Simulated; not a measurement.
# O6Li7Sb, r2SCAN: a self-consistent calculation at fixed positions

Program: an electronic-structure code (development build), plane waves with its own PAW datasets. The cell is strained, with displaced atoms. It was generated, and needn't be a real material.

## Input

Lengths are in Å, energies in eV and positions fractional. Keys for the starting density, mixing and convergence are left out.

```yaml
crystal:
  lattice:
    - [5.324385, 0.044637, 0.140181]
    - [-2.623536, 4.696456, -0.025086]
    - [0.104923, -3.097397, 4.995955]
  atoms:
    - { symbol: O, position: [0.398356, 0.192702, 0.256349] }
    - { symbol: O, position: [0.05046, 0.447542, 0.226007] }
    - { symbol: O, position: [0.812514, 0.843521, 0.232468] }
    - { symbol: Li, position: [0.424796, 0.569667, 0.363744] }
    - { symbol: Li, position: [0.739352, 0.192086, 0.329579] }
    - { symbol: Li, position: [0.115817, 0.877855, 0.312942] }
    - { symbol: O, position: [0.879909, 0.515155, 0.747784] }
    - { symbol: O, position: [0.255692, 0.145589, 0.758964] }
    - { symbol: O, position: [0.612172, 0.854465, 0.713613] }
    - { symbol: Li, position: [0.541054, 0.458006, 0.678941] }
    - { symbol: Li, position: [0.233164, 0.778028, 0.66271] }
    - { symbol: Li, position: [0.88749, 0.13751, 0.66495] }
    - { symbol: Li, position: [0.637383, 0.321602, 0.002465] }
    - { symbol: Sb, position: [0.016072, 0.983867, 0.023752] }
kpoints:
  mp_grid: { grid: [4, 5, 4], shift: [0.0, 0.5, 0.5] }
magnetization:
  spin_polarized: false
scf:
  occupations: { method: fermi_dirac }
  lower_state_search: "off"
hamiltonian:
  pseudopotentials: { kind: paw }
  xc: r2scan
basis:
  ecutwfc: 500
```

## Result

- Free energy: -11355.2183 eV per cell, -811.0870 eV per atom (its zero depends on the PAW datasets)
- Energy extrapolated to zero smearing: -11355.2183 eV per cell
- Valence electrons: 72
- k-points at the start of the run: 40
- Spin: not polarised

Electrons near each atom are the smooth valence density's integral over a sphere (radii in Å: O 0.95, Li 1.40, Sb 1.40). The spheres may overlap, only waves up to 11 Å⁻¹ are summed, and the values aren't ionic charges.

| Atom | Electrons |
|---|---|
| O 1 | 5.84 |
| O 2 | 5.73 |
| O 3 | 5.93 |
| Li 4 | 4.68 |
| Li 5 | 4.05 |
| Li 6 | 5.22 |
| O 7 | 5.80 |
| O 8 | 5.72 |
| O 9 | 5.75 |
| Li 10 | 4.56 |
| Li 11 | 4.53 |
| Li 12 | 4.44 |
| Li 13 | 3.35 |
| Sb 14 | 13.97 |

Long-wave Fourier components of the smooth valence density, as the integral over the cell of the density times exp(-iG·r), in electrons:

| h k l | d, Å | Re | Im |
|---|---|---|---|
| 0 0 1 | 5.020 | 7.11 | -1.50 |
| 1 0 0 | 4.527 | 11.5 | 1.99 |
| 0 1 -1 | 4.478 | 11.5 | -0.78 |
| 1 -1 0 | 4.357 | 12.4 | -6.50 |
| 0 1 0 | 4.032 | 10.6 | -2.28 |
| 1 -1 1 | 3.991 | 10.0 | -8.00 |
| 1 0 -1 | 3.872 | 13.1 | 4.92 |
| 1 0 1 | 3.012 | 8.02 | -3.93 |
| 0 1 -2 | 2.917 | 3.05 | 3.67 |
| 1 -1 -1 | 2.864 | 7.33 | -2.42 |
| 1 1 -1 | 2.726 | -8.46 | 2.43 |
| 1 -2 1 | 2.689 | -9.16 | -4.72 |
| 2 -1 0 | 2.659 | -6.06 | -2.78 |
| 1 -1 2 | 2.563 | 6.98 | -1.20 |

This state isn't known to be the ground state.
